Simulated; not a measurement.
# Ho2Fe4, r2SCAN: a self-consistent calculation at fixed positions

Program: an electronic-structure code (development build), plane waves with its own PAW datasets. The cell is strained, with displaced atoms. It was generated, and needn't be a real material.

## Input

Lengths are in Å, energies in eV and positions fractional. Keys for the starting density, mixing and convergence are left out.

```yaml
crystal:
  lattice:
    - [0.028089, 3.680693, 3.699168]
    - [3.635525, 0.122679, 3.604578]
    - [3.760087, 3.710665, -0.001883]
  atoms:
    - { symbol: Ho, position: [0.165096, 0.101461, 0.103358], spin: 4.0 }
    - { symbol: Ho, position: [0.896144, 0.811824, 0.866525], spin: -4.0 }
    - { symbol: Fe, position: [0.486632, 0.532272, 0.498381], spin: 4.0 }
    - { symbol: Fe, position: [0.991998, 0.477557, 0.545842], spin: -4.0 }
    - { symbol: Fe, position: [0.525001, 0.479857, 0.985357], spin: 4.0 }
    - { symbol: Fe, position: [0.460429, 0.041638, 0.489267], spin: -4.0 }
kpoints:
  mp_grid: { grid: [4, 5, 4], shift: [0.5, 0.5, 0.0] }
magnetization:
  spin_polarized: true
scf:
  occupations: { method: fermi_dirac, width: 0.0706 }
hamiltonian:
  pseudopotentials: { kind: paw }
  xc: r2scan
basis:
  ecutwfc: 500
```

## Result

- Free energy: -40606.7815 eV per cell, -6767.7969 eV per atom (its zero depends on the PAW datasets)
- Energy extrapolated to zero smearing: -40606.7419 eV per cell
- Valence electrons: 106
- k-points at the start of the run: 40
- Spin: collinear
- Total spin moment of the cell: about 0.3 μB

Electrons near each atom are the smooth valence density's integral over a sphere (radii in Å: Ho 1.40, Fe 1.40). The spheres may overlap, only waves up to 11 Å⁻¹ are summed, and the values aren't ionic charges. The spin moments are the program's own, from other spheres that don't overlap.

| Atom | Electrons | Spin moment, μB |
|---|---|---|
| Ho 1 | 19.01 | 4.38 |
| Ho 2 | 19.02 | 4.34 |
| Fe 3 | 15.71 | -2.58 |
| Fe 4 | 15.79 | -2.51 |
| Fe 5 | 15.73 | -2.56 |
| Fe 6 | 15.75 | -2.55 |

Long-wave Fourier components of the smooth valence density, as its integral over the cell times exp(-iG·r), in electrons:

| h k l | d, Å | Re | Im |
|---|---|---|---|
| 0 0 1 | 4.280 | -2.32 | 6.33 |
| 1 1 1 | 4.279 | 0.99 | -2.87 |
| 1 0 0 | 4.235 | -4.90 | -5.82 |
| 0 1 0 | 4.091 | -7.41 | 1.02 |
| 0 1 1 | 3.680 | -2.19 | -5.55 |
| 1 1 0 | 3.651 | -5.41 | -4.61 |
| 1 0 1 | 3.631 | -0.85 | 9.04 |
| 1 1 2 | 2.641 | -22.7 | -3.17 |
| 1 0 -1 | 2.628 | 23.9 | -5.02 |
| 2 1 1 | 2.609 | -23.1 | -2.44 |
| 1 2 1 | 2.558 | -21.1 | -17.5 |
| 0 1 -1 | 2.541 | 22.3 | 9.21 |
| 1 -1 0 | 2.532 | 21.5 | -14.5 |
| 0 1 2 | 2.253 | -31.1 | -5.30 |

This state isn't known to be the ground state. An open f shell has many self-consistent states, and a run often ends in a higher one.
